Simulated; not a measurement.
# Sr3As3Na3, PBE: a self-consistent calculation at fixed positions

Program: an electronic-structure code (development build), plane waves with its own PAW datasets. The cell is a slab in vacuum. It was generated, and needn't be a real material.

## Input

Lengths are in Å, energies in eV and positions fractional. Keys for the starting density, mixing and convergence are left out.

```yaml
crystal:
  lattice:
    - [7.774966, 0.0, 0.0]
    - [-3.877025, 8.14201, 0.0]
    - [0.0, 0.0, 11.595327]
  atoms:
    - { symbol: Sr, position: [0.297075, 0.761472, 0.249176] }
    - { symbol: Sr, position: [0.962814, 0.356608, 0.070119] }
    - { symbol: Sr, position: [0.548274, 0.481368, 0.124808] }
    - { symbol: As, position: [0.881337, 0.755045, 0.251378] }
    - { symbol: As, position: [0.183998, 0.379636, 0.308372] }
    - { symbol: As, position: [0.572632, 0.134993, 0.195178] }
    - { symbol: Na, position: [0.707623, 0.896761, 0.090644] }
    - { symbol: Na, position: [0.997013, 0.748325, 0.009368] }
    - { symbol: Na, position: [0.150581, 0.073386, 0.172514] }
kpoints:
  mp_grid: { grid: [3, 3, 1], shift: [0.5, 0.0, 0.0] }
magnetization:
  spin_polarized: false
scf:
  occupations: { method: fermi_dirac }
  lower_state_search: "off"
hamiltonian:
  pseudopotentials: { kind: paw }
  xc: pbe
basis:
  ecutwfc: 420
```

## Result

- Free energy: -29660.2582 eV per cell, -3295.5842 eV per atom (its zero depends on the PAW datasets)
- Energy extrapolated to zero smearing: -29660.1380 eV per cell
- Valence electrons: 102
- k-points at the start of the run: 5
- Spin: not polarised

Electrons near each atom are the smooth valence density's integral over a sphere (radii in Å: Sr 1.40, As 1.40, Na 1.40). The spheres may overlap, only waves up to 11 Å⁻¹ are summed, and the values aren't ionic charges.

| Atom | Electrons |
|---|---|
| Sr 1 | 7.99 |
| Sr 2 | 8.00 |
| Sr 3 | 8.01 |
| As 4 | 13.87 |
| As 5 | 13.75 |
| As 6 | 13.84 |
| Na 7 | 8.32 |
| Na 8 | 8.29 |
| Na 9 | 8.31 |

Long-wave Fourier components of the smooth valence density, as its integral over the cell times exp(-iG·r), in electrons:

| h k l | d, Å | Re | Im |
|---|---|---|---|
| 0 0 1 | 11.595 | 34.4 | -75.1 |
| 0 1 0 | 8.142 | 0.39 | 4.23 |
| 1 0 0 | 7.020 | 11.9 | 0.89 |
| 1 -1 0 | 7.013 | 5.03 | -3.15 |
| 0 1 1 | 6.663 | 5.20 | 1.85 |
| 0 1 -1 | 6.663 | 5.73 | 6.63 |
| 1 0 1 | 6.005 | 0.44 | 10.1 |
| 1 0 -1 | 6.005 | 6.94 | 16.2 |
| 1 -1 1 | 6.001 | -1.66 | -12.5 |
| 1 -1 -1 | 6.001 | 0.12 | -2.94 |
| 0 0 2 | 5.798 | -30.0 | -28.3 |
| 0 1 2 | 4.723 | -7.44 | -10.3 |
| 0 1 -2 | 4.723 | -1.62 | 15.0 |
| 1 0 2 | 4.470 | 21.3 | 18.9 |

This state isn't known to be the ground state.
